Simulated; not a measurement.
# Sr2CBr, a composed functional: a self-consistent calculation at fixed positions

Program: an electronic-structure code (development build), plane waves with its own PAW datasets. The cell is a known structure type with other elements put in, then strained and with its atoms displaced. It was generated, and needn't be a real material.

## Input

Lengths are in Å, energies in eV and positions fractional. Keys for the starting density, mixing and convergence are left out.

```yaml
crystal:
  lattice:
    - [4.039583, 0.015562, -0.000442]
    - [-2.006314, 3.486841, 0.036498]
    - [-0.009803, -2.252204, 7.534158]
  atoms:
    - { symbol: Sr, position: [0.187399, 0.439349, 0.659431] }
    - { symbol: Sr, position: [0.836811, 0.577345, 0.327609] }
    - { symbol: C, position: [0.500307, 0.007656, 0.51396] }
    - { symbol: Br, position: [0.006348, 0.035182, 0.983735] }
kpoints:
  mp_grid: { grid: [3, 3, 1], shift: [0, 0, 0] }
magnetization:
  spin_polarized: false
scf:
  occupations: { method: fermi_dirac, width: 0.0895 }
hamiltonian:
  pseudopotentials: { kind: paw }
  xc:
    exchange: pbe
    correlation: pbe
    exx: { coeff: 0.146, omega: 0.296 }
basis:
  ecutwfc: 420
```

## Result

The hybrid ran on the mesh above. Its free energy and density were then corrected to a 5×5×3 mesh, by adding the change that a PBE run showed between the two meshes.

- Free energy: -10127.6764 eV per cell, -2531.9191 eV per atom (its zero depends on the PAW datasets)
- Valence electrons: 31
- k-points at the start of the run: 5
- Spin: not polarised

Electrons near each atom are the smooth valence density's integral over a sphere (radii in Å: Sr 1.40, C 1.06, Br 1.40). The spheres may overlap, only waves up to 11 Å⁻¹ are summed, and the values aren't ionic charges.

| Atom | Electrons |
|---|---|
| Sr 1 | 8.18 |
| Sr 2 | 8.11 |
| C 3 | 3.51 |
| Br 4 | 6.10 |

Long-wave Fourier components of the smooth valence density, as its integral over the cell times exp(-iG·r), in electrons:

| h k l | d, Å | Re | Im |
|---|---|---|---|
| 0 0 1 | 7.557 | -6.34 | 0.66 |
| 0 0 2 | 3.779 | 1.46 | -0.19 |
| 1 0 0 | 3.473 | 5.66 | -0.53 |
| 1 -1 0 | 3.451 | 0.31 | 0.55 |
| 0 1 -1 | 3.442 | 1.58 | -1.36 |
| 0 1 0 | 3.358 | -3.35 | -0.41 |
| 1 0 -1 | 3.342 | -4.24 | 0.95 |
| 1 -1 1 | 3.322 | -2.72 | 0.70 |
| 1 0 1 | 2.997 | 10.4 | -0.19 |
| 1 -1 -1 | 2.983 | 13.4 | 0.02 |
| 0 1 -2 | 2.947 | 12.3 | -1.83 |
| 0 1 1 | 2.796 | 7.28 | -0.10 |
| 1 0 -2 | 2.762 | 4.88 | -1.64 |
| 1 -1 2 | 2.749 | 7.41 | 1.59 |

This state isn't known to be the ground state.
